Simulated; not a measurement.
# Li2N2O6, r2SCAN: a self-consistent calculation at fixed positions

Program: an electronic-structure code (development build), plane waves with its own PAW datasets. The cell is strained, with displaced atoms. It was generated, and needn't be a real material.

## Input

Lengths are in Å, energies in eV and positions fractional. Keys for the starting density, mixing and convergence are left out.

```yaml
crystal:
  lattice:
    - [1.937896, -4.353309, -0.122382]
    - [0.006789, 2.500036, -3.940938]
    - [5.756305, -0.039774, -0.03598]
  atoms:
    - { symbol: Li, position: [0.019292, 0.001141, 0.994208] }
    - { symbol: Li, position: [0.99518, 0.50178, 0.495813] }
    - { symbol: "N", position: [0.496907, 0.754453, 0.753513] }
    - { symbol: "N", position: [0.50846, 0.261649, 0.252418] }
    - { symbol: O, position: [0.997982, 0.74444, 0.743648] }
    - { symbol: O, position: [0.518182, 0.235947, 0.750111] }
    - { symbol: O, position: [0.006284, 0.253758, 0.74661] }
    - { symbol: O, position: [0.028522, 0.253512, 0.245085] }
    - { symbol: O, position: [0.503856, 0.78962, 0.249358] }
    - { symbol: O, position: [0.981907, 0.728111, 0.240979] }
kpoints:
  mp_grid: { grid: [5, 5, 4], shift: [0.0, 0.0, 0.0] }
magnetization:
  spin_polarized: false
scf:
  occupations: { method: tetrahedron }
  lower_state_search: "off"
hamiltonian:
  pseudopotentials: { kind: paw }
  xc: r2scan
total_charge: -1
basis:
  ecutwfc: 500
```

## Result

- Free energy: -4555.3422 eV per cell, -455.5342 eV per atom (its zero depends on the PAW datasets)
- Valence electrons: 53
- k-points at the start of the run: 51
- Spin: not polarised

Electrons near each atom are the smooth valence density's integral over a sphere (radii in Å: Li 1.40, N 1.02, O 0.95). The spheres may overlap, only waves up to 11 Å⁻¹ are summed, and the values aren't ionic charges.

| Atom | Electrons |
|---|---|
| Li 1 | 5.06 |
| Li 2 | 5.25 |
| N 3 | 3.99 |
| N 4 | 3.99 |
| O 5 | 5.32 |
| O 6 | 5.30 |
| O 7 | 5.29 |
| O 8 | 5.31 |
| O 9 | 5.28 |
| O 10 | 5.32 |

Long-wave Fourier components of the smooth valence density, as its integral over the cell times exp(-iG·r), in electrons:

| h k l | d, Å | Re | Im |
|---|---|---|---|
| 0 0 1 | 5.085 | 0.19 | 0.02 |
| 1 0 1 | 4.039 | -0.30 | -0.18 |
| 0 1 0 | 4.003 | 0.41 | -0.15 |
| 1 -1 0 | 3.906 | -1.60 | -0.43 |
| 1 0 0 | 3.724 | 6.73 | 0.15 |
| 0 1 1 | 3.600 | 6.50 | 0.36 |
| 1 -1 1 | 3.567 | 6.49 | -0.71 |
| 0 1 -1 | 2.829 | 1.48 | -0.05 |
| 1 0 2 | 2.797 | 1.37 | -1.62 |
| 1 -1 -1 | 2.775 | 1.49 | 0.52 |
| 0 0 2 | 2.543 | -23.8 | -0.73 |
| 1 0 -1 | 2.498 | 0.32 | -0.38 |
| 1 1 1 | 2.434 | 1.05 | 1.84 |
| 1 -1 2 | 2.432 | 0.83 | -0.18 |

This state isn't known to be the ground state.
